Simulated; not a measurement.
# In2Ge4Se8Br2, r2SCAN: a self-consistent calculation at fixed positions

Program: an electronic-structure code (development build), plane waves with its own PAW datasets. The cell is a known structure type with other elements put in, at an estimated volume. It was generated, and needn't be a real material.

## Input

Lengths are in Å, energies in eV and positions fractional. Keys for the starting density, mixing and convergence are left out.

```yaml
crystal:
  lattice:
    - [0.0, 3.883272, 0.0]
    - [10.13095, -1.941636, 0.0]
    - [-4.431067, 1.941636, -10.228067]
  atoms:
    - { symbol: In, position: [0.33668, 0.10714, 0.43378] }
    - { symbol: In, position: [0.66332, 0.89286, 0.56622] }
    - { symbol: Ge, position: [0.04659, 0.31008, 0.2169] }
    - { symbol: Ge, position: [0.95341, 0.68992, 0.7831] }
    - { symbol: Ge, position: [0.70494, 0.31292, 0.90304] }
    - { symbol: Ge, position: [0.29506, 0.68708, 0.09696] }
    - { symbol: Se, position: [0.2123, 0.0764, 0.6518] }
    - { symbol: Se, position: [0.7877, 0.9236, 0.3482] }
    - { symbol: Se, position: [0.3195, 0.5075, 0.8685] }
    - { symbol: Se, position: [0.6805, 0.4925, 0.1315] }
    - { symbol: Se, position: [0.1013, 0.1779, 0.9753] }
    - { symbol: Se, position: [0.8987, 0.8221, 0.0247] }
    - { symbol: Se, position: [0.4634, 0.139, 0.2122] }
    - { symbol: Se, position: [0.5366, 0.861, 0.7878] }
    - { symbol: Br, position: [0.89602, 0.32676, 0.53472] }
    - { symbol: Br, position: [0.10398, 0.67324, 0.46528] }
kpoints:
  mp_grid: { grid: [5, 2, 2], shift: [0.0, 0.0, 0.0] }
magnetization:
  spin_polarized: false
scf:
  occupations: { method: fermi_dirac }
  lower_state_search: "off"
hamiltonian:
  pseudopotentials: { kind: paw }
  xc: r2scan
basis:
  ecutwfc: 500
```

## Result

- Free energy: -77850.1683 eV per cell, -4865.6355 eV per atom (its zero depends on the PAW datasets)
- Energy extrapolated to zero smearing: -77850.0218 eV per cell
- Valence electrons: 224
- k-points at the start of the run: 12
- Spin: not polarised

Electrons near each atom are the smooth valence density's integral over a sphere (radii in Å: In 1.40, Ge 1.40, Se 1.40, Br 1.40). The spheres may overlap, only waves up to 11 Å⁻¹ are summed, and the values aren't ionic charges.

| Atom | Electrons |
|---|---|
| In 1 | 11.51 |
| In 2 | 11.51 |
| Ge 3 | 12.64 |
| Ge 4 | 12.64 |
| Ge 5 | 12.59 |
| Ge 6 | 12.59 |
| Se 7 | 15.15 |
| Se 8 | 15.15 |
| Se 9 | 14.91 |
| Se 10 | 14.91 |
| Se 11 | 14.95 |
| Se 12 | 14.95 |
| Se 13 | 15.01 |
| Se 14 | 15.01 |
| Br 15 | 6.08 |
| Br 16 | 6.08 |

Long-wave Fourier components of the smooth valence density, as its integral over the cell times exp(-iG·r), in electrons:

| h k l | d, Å | Re | Im |
|---|---|---|---|
| 0 0 1 | 10.228 | 33.0 | 0.00 |
| 0 1 0 | 9.296 | 22.4 | 0.00 |
| 0 1 -1 | 8.850 | -18.5 | 0.00 |
| 0 1 1 | 5.823 | -57.5 | 0.00 |
| 0 1 -2 | 5.498 | -0.57 | 0.00 |
| 0 0 2 | 5.114 | 0.19 | 0.00 |
| 0 2 -1 | 5.056 | -17.8 | 0.00 |
| 0 2 0 | 4.648 | -13.3 | 0.00 |
| 0 2 -2 | 4.425 | 4.40 | 0.00 |
| 0 1 2 | 3.877 | 3.16 | 0.00 |
| 1 0 0 | 3.793 | 2.98 | 0.00 |
| 1 -1 1 | 3.793 | 2.98 | 0.00 |
| 0 1 -3 | 3.713 | -10.6 | 0.00 |
| 0 2 1 | 3.712 | -27.3 | 0.00 |

This state isn't known to be the ground state.
